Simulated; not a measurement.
# Te4In4Br4, a composed functional: a self-consistent calculation at fixed positions

Program: an electronic-structure code (development build), plane waves with its own PAW datasets. The cell is strained, with displaced atoms. It was generated, and needn't be a real material.

## Input

Lengths are in Å, energies in eV and positions fractional. Keys for the starting density, mixing and convergence are left out.

```yaml
crystal:
  lattice:
    - [7.313091, -0.019437, 0.02249]
    - [-0.020037, 7.481357, 0.069346]
    - [3.488559, 0.058449, 7.268718]
  atoms:
    - { symbol: Te, position: [0.765491, 0.140469, 0.437996] }
    - { symbol: Te, position: [0.723773, 0.624076, 0.044758] }
    - { symbol: Te, position: [0.228668, 0.876525, 0.557435] }
    - { symbol: Te, position: [0.269108, 0.368799, 0.947698] }
    - { symbol: In, position: [0.843081, 0.287566, 0.118426] }
    - { symbol: In, position: [0.642037, 0.804216, 0.383519] }
    - { symbol: In, position: [0.147666, 0.693632, 0.882882] }
    - { symbol: In, position: [0.352684, 0.193925, 0.631851] }
    - { symbol: Br, position: [0.763537, 0.104208, 0.920844] }
    - { symbol: Br, position: [0.725521, 0.603686, 0.582929] }
    - { symbol: Br, position: [0.241761, 0.899338, 0.07103] }
    - { symbol: Br, position: [0.276626, 0.403509, 0.405051] }
kpoints:
  mp_grid: { grid: [3, 3, 3], shift: [0.5, 0.0, 0.0] }
magnetization:
  spin_polarized: false
scf:
  occupations: { method: methfessel_paxton, width: 0.058 }
  lower_state_search: "off"
hamiltonian:
  pseudopotentials: { kind: paw }
  xc:
    exchange: { pbe: { weight: 1.0, kappa: 0.544, mu: 0.2095 } }
    correlation: pbe
basis:
  ecutwfc: 420
```

## Result

- Free energy: -61283.0632 eV per cell, -5106.9219 eV per atom (its zero depends on the PAW datasets)
- Energy extrapolated to zero smearing: -61283.0632 eV per cell
- Valence electrons: 144
- k-points at the start of the run: 14
- Spin: not polarised

Electrons near each atom are the smooth valence density's integral over a sphere (radii in Å: Te 1.40, In 1.40, Br 1.40). The spheres may overlap, only waves up to 11 Å⁻¹ are summed, and the values aren't ionic charges.

| Atom | Electrons |
|---|---|
| Te 1 | 14.20 |
| Te 2 | 14.09 |
| Te 3 | 14.16 |
| Te 4 | 14.15 |
| In 5 | 11.63 |
| In 6 | 11.51 |
| In 7 | 11.54 |
| In 8 | 11.52 |
| Br 9 | 6.14 |
| Br 10 | 6.10 |
| Br 11 | 6.09 |
| Br 12 | 6.04 |

Long-wave Fourier components of the smooth valence density, as its integral over the cell times exp(-iG·r), in electrons:

| h k l | d, Å | Re | Im |
|---|---|---|---|
| 0 1 0 | 7.480 | 0.40 | -1.73 |
| 0 0 1 | 7.257 | 1.82 | 0.84 |
| 1 0 0 | 6.583 | -2.67 | 0.09 |
| 1 0 1 | 6.478 | 46.7 | 0.15 |
| 0 1 1 | 5.258 | -30.1 | -0.74 |
| 0 1 -1 | 5.161 | -27.0 | -0.56 |
| 1 -1 0 | 4.974 | -2.79 | -0.36 |
| 1 1 0 | 4.910 | 0.17 | -0.81 |
| 1 1 1 | 4.907 | -15.8 | -1.48 |
| 1 -1 1 | 4.887 | 21.0 | 2.14 |
| 1 0 -1 | 4.072 | -15.4 | -0.69 |
| 1 0 2 | 3.998 | -1.48 | 1.85 |
| 0 2 0 | 3.740 | -26.3 | -1.84 |
| 2 0 1 | 3.656 | -2.15 | 0.36 |

This state isn't known to be the ground state.
